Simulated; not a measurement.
# FeTi2O6, a composed functional: a self-consistent calculation at fixed positions

Program: an electronic-structure code (development build), plane waves with its own PAW datasets. The cell is a crystal's, with a point defect. It was generated, and needn't be a real material.

## Input

Lengths are in Å, energies in eV and positions fractional. Keys for the starting density, mixing and convergence are left out.

```yaml
crystal:
  lattice:
    - [0.026344, -2.860699, 4.217679]
    - [2.305431, -1.654546, -4.207612]
    - [3.179071, 1.646759, 4.236926]
  atoms:
    - { symbol: Fe, position: [0.640617, 0.340063, 0.065707] }
    - { symbol: Ti, position: [0.860673, 0.144207, 0.423325] }
    - { symbol: Ti, position: [0.144033, 0.848245, 0.557379] }
    - { symbol: O, position: [0.033793, 0.557352, 0.758199] }
    - { symbol: O, position: [0.430938, 0.232775, 0.750374] }
    - { symbol: O, position: [0.754996, 0.93841, 0.756929] }
    - { symbol: O, position: [0.93536, 0.432755, 0.24698] }
    - { symbol: O, position: [0.548006, 0.742317, 0.239815] }
    - { symbol: O, position: [0.241705, 0.055621, 0.247558] }
kpoints:
  mp_grid: { grid: [3, 3, 2], shift: [0, 0, 0] }
magnetization:
  spin_polarized: false
scf:
  occupations: { method: fermi_dirac }
hamiltonian:
  pseudopotentials: { kind: paw }
  xc: { exchange: pbesol, correlation: pbesol, exx: { coeff: 0.056 } }
basis:
  ecutwfc: 420
```

## Result

The hybrid ran on the mesh above. Its free energy and density were then corrected to a 4×4×4 mesh, by adding the change that a PBEsol run showed between the two meshes.

- Free energy: -12771.2237 eV per cell, -1419.0249 eV per atom (its zero depends on the PAW datasets)
- Valence electrons: 76
- k-points at the start of the run: 10
- Spin: not polarised

Electrons near each atom are the smooth valence density's integral over a sphere (radii in Å: Fe 1.40, Ti 1.40, O 0.95). The spheres may overlap, only waves up to 11 Å⁻¹ are summed, and the values aren't ionic charges.

| Atom | Electrons |
|---|---|
| Fe 1 | 15.85 |
| Ti 2 | 11.48 |
| Ti 3 | 11.52 |
| O 4 | 5.56 |
| O 5 | 5.56 |
| O 6 | 5.55 |
| O 7 | 5.63 |
| O 8 | 5.58 |
| O 9 | 5.63 |

Long-wave Fourier components of the smooth valence density, as its integral over the cell times exp(-iG·r), in electrons:

| h k l | d, Å | Re | Im |
|---|---|---|---|
| 0 0 1 | 4.663 | -3.42 | -6.26 |
| 1 -1 1 | 4.219 | 3.22 | -8.97 |
| 1 0 0 | 4.201 | 3.35 | 10.1 |
| 0 1 0 | 4.180 | 3.87 | -10.7 |
| 1 0 1 | 3.740 | -10.9 | 12.3 |
| 0 1 -1 | 3.735 | -8.07 | -12.3 |
| 1 -1 0 | 3.704 | -10.5 | -12.3 |
| 1 -1 2 | 2.758 | -19.2 | -5.04 |
| 1 0 -1 | 2.734 | -18.4 | 5.49 |
| 0 1 1 | 2.724 | -18.2 | -5.98 |
| 2 -1 1 | 2.548 | 10.8 | -1.02 |
| 1 1 0 | 2.541 | 11.0 | -0.04 |
| 1 -2 1 | 2.537 | 11.6 | -1.48 |
| 0 1 -2 | 2.370 | -0.27 | -8.96 |

This state isn't known to be the ground state.
